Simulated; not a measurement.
# Ta6Au2, a composed functional: a self-consistent calculation at fixed positions

Program: an electronic-structure code (development build), plane waves with its own PAW datasets. The cell is disordered. It was generated, and needn't be a real material.

## Input

Lengths are in Å, energies in eV and positions fractional. Keys for the starting density, mixing and convergence are left out.

```yaml
crystal:
  lattice:
    - [4.808123, 0.642615, -0.230676]
    - [0.763354, 6.321148, -0.372404]
    - [-0.648017, 0.694069, 5.100705]
  atoms:
    - { symbol: Ta, position: [0.011656, 0.967037, 0.165385] }
    - { symbol: Ta, position: [0.714054, 0.324429, 0.364699] }
    - { symbol: Ta, position: [0.573943, 0.755524, 0.145515] }
    - { symbol: Ta, position: [0.041206, 0.597613, 0.90383] }
    - { symbol: Ta, position: [0.165511, 0.518369, 0.430939] }
    - { symbol: Ta, position: [0.239905, 0.040963, 0.696517] }
    - { symbol: Au, position: [0.755353, 0.933443, 0.573698] }
    - { symbol: Au, position: [0.607883, 0.379457, 0.836553] }
kpoints:
  mp_grid: { grid: [4, 3, 4], shift: [0.5, 0.5, 0.5] }
magnetization:
  spin_polarized: false
scf:
  occupations: { method: fermi_dirac }
  lower_state_search: "off"
hamiltonian:
  pseudopotentials: { kind: paw }
  xc:
    exchange: { pbe: { weight: 1.0, kappa: 1.242, mu: 0.1301 } }
    correlation: pbe
basis:
  ecutwfc: 420
```

## Result

- Free energy: -84840.1488 eV per cell, -10605.0186 eV per atom (its zero depends on the PAW datasets)
- Energy extrapolated to zero smearing: -84840.0165 eV per cell
- Valence electrons: 116
- k-points at the start of the run: 24
- Spin: not polarised

Electrons near each atom are the smooth valence density's integral over a sphere (radii in Å: Ta 1.40, Au 1.40). The spheres may overlap, only waves up to 11 Å⁻¹ are summed, and the values aren't ionic charges.

| Atom | Electrons |
|---|---|
| Ta 1 | 11.44 |
| Ta 2 | 11.49 |
| Ta 3 | 11.36 |
| Ta 4 | 11.37 |
| Ta 5 | 11.42 |
| Ta 6 | 11.17 |
| Au 7 | 18.34 |
| Au 8 | 18.11 |

Long-wave Fourier components of the smooth valence density, as its integral over the cell times exp(-iG·r), in electrons:

| h k l | d, Å | Re | Im |
|---|---|---|---|
| 0 1 0 | 6.138 | 0.03 | 3.45 |
| 0 0 1 | 5.100 | -5.53 | 7.33 |
| 1 0 0 | 4.628 | 2.13 | 17.5 |
| 1 1 0 | 4.281 | 11.4 | 12.2 |
| 0 1 1 | 4.138 | -2.61 | 5.01 |
| 1 0 -1 | 3.768 | -3.30 | 1.84 |
| 0 1 -1 | 3.738 | -18.1 | 4.82 |
| 1 1 -1 | 3.432 | 12.4 | -8.54 |
| 1 -1 0 | 3.299 | 2.70 | -4.91 |
| 1 0 1 | 3.164 | -2.22 | -8.74 |
| 1 1 1 | 3.144 | 1.61 | -13.3 |
| 0 2 0 | 3.069 | 18.7 | 18.1 |
| 1 -1 -1 | 3.029 | -12.3 | -14.6 |
| 1 2 0 | 2.942 | -8.89 | -24.7 |

This state isn't known to be the ground state.
